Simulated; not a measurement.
# Ag2La2As4, r2SCAN: a self-consistent calculation at fixed positions

Program: an electronic-structure code (development build), plane waves with its own PAW datasets. The cell is a known structure type with other elements put in, at an estimated volume. It was generated, and needn't be a real material.

## Input

Lengths are in Å, energies in eV and positions fractional. Keys for the starting density, mixing and convergence are left out.

```yaml
crystal:
  lattice:
    - [4.158131, 0.0, 0.0]
    - [0.0, 4.158131, 0.0]
    - [0.0, 0.0, 10.28992]
  atoms:
    - { symbol: Ag, position: [0.75, 0.25, 0.0] }
    - { symbol: Ag, position: [0.25, 0.75, 0.0] }
    - { symbol: La, position: [0.25, 0.25, 0.7651] }
    - { symbol: La, position: [0.75, 0.75, 0.2349] }
    - { symbol: As, position: [0.25, 0.25, 0.322] }
    - { symbol: As, position: [0.75, 0.75, 0.678] }
    - { symbol: As, position: [0.75, 0.25, 0.5] }
    - { symbol: As, position: [0.25, 0.75, 0.5] }
kpoints:
  mp_grid: { grid: [4, 4, 2], shift: [0.0, 0.0, 0.5] }
magnetization:
  spin_polarized: false
scf:
  occupations: { method: fermi_dirac, width: 0.0141 }
  lower_state_search: "off"
hamiltonian:
  pseudopotentials: { kind: paw }
  xc: r2scan
basis:
  ecutwfc: 500
```

## Result

- Free energy: -47197.2578 eV per cell, -5899.6572 eV per atom (its zero depends on the PAW datasets)
- Energy extrapolated to zero smearing: -47197.2525 eV per cell
- Valence electrons: 120
- k-points at the start of the run: 6
- Spin: not polarised

Electrons near each atom are the smooth valence density's integral over a sphere (radii in Å: Ag 1.40, La 1.40, As 1.40). The spheres may overlap, only waves up to 11 Å⁻¹ are summed, and the values aren't ionic charges.

| Atom | Electrons |
|---|---|
| Ag 1 | 18.08 |
| Ag 2 | 18.08 |
| La 3 | 8.23 |
| La 4 | 8.23 |
| As 5 | 14.15 |
| As 6 | 14.15 |
| As 7 | 13.97 |
| As 8 | 13.97 |

Long-wave Fourier components of the smooth valence density, as its integral over the cell times exp(-iG·r), in electrons:

| h k l | d, Å | Re | Im |
|---|---|---|---|
| 0 0 1 | 10.290 | -2.93 | 0.00 |
| 0 0 2 | 5.145 | 27.7 | 0.00 |
| 0 1 1 | 3.855 | -9.67 | 0.00 |
| 0 1 -1 | 3.855 | 9.67 | 0.00 |
| 1 0 1 | 3.855 | -9.67 | 0.00 |
| 1 0 -1 | 3.855 | 9.67 | 0.00 |
| 0 0 3 | 3.430 | 24.7 | 0.00 |
| 0 1 2 | 3.234 | 18.2 | 0.00 |
| 0 1 -2 | 3.234 | -18.2 | 0.00 |
| 1 0 2 | 3.234 | 18.2 | 0.00 |
| 1 0 -2 | 3.234 | -18.2 | 0.00 |
| 1 1 0 | 2.940 | 17.1 | 0.00 |
| 1 -1 0 | 2.940 | -17.1 | 0.00 |
| 1 1 1 | 2.827 | 12.6 | 0.00 |

This state isn't known to be the ground state.
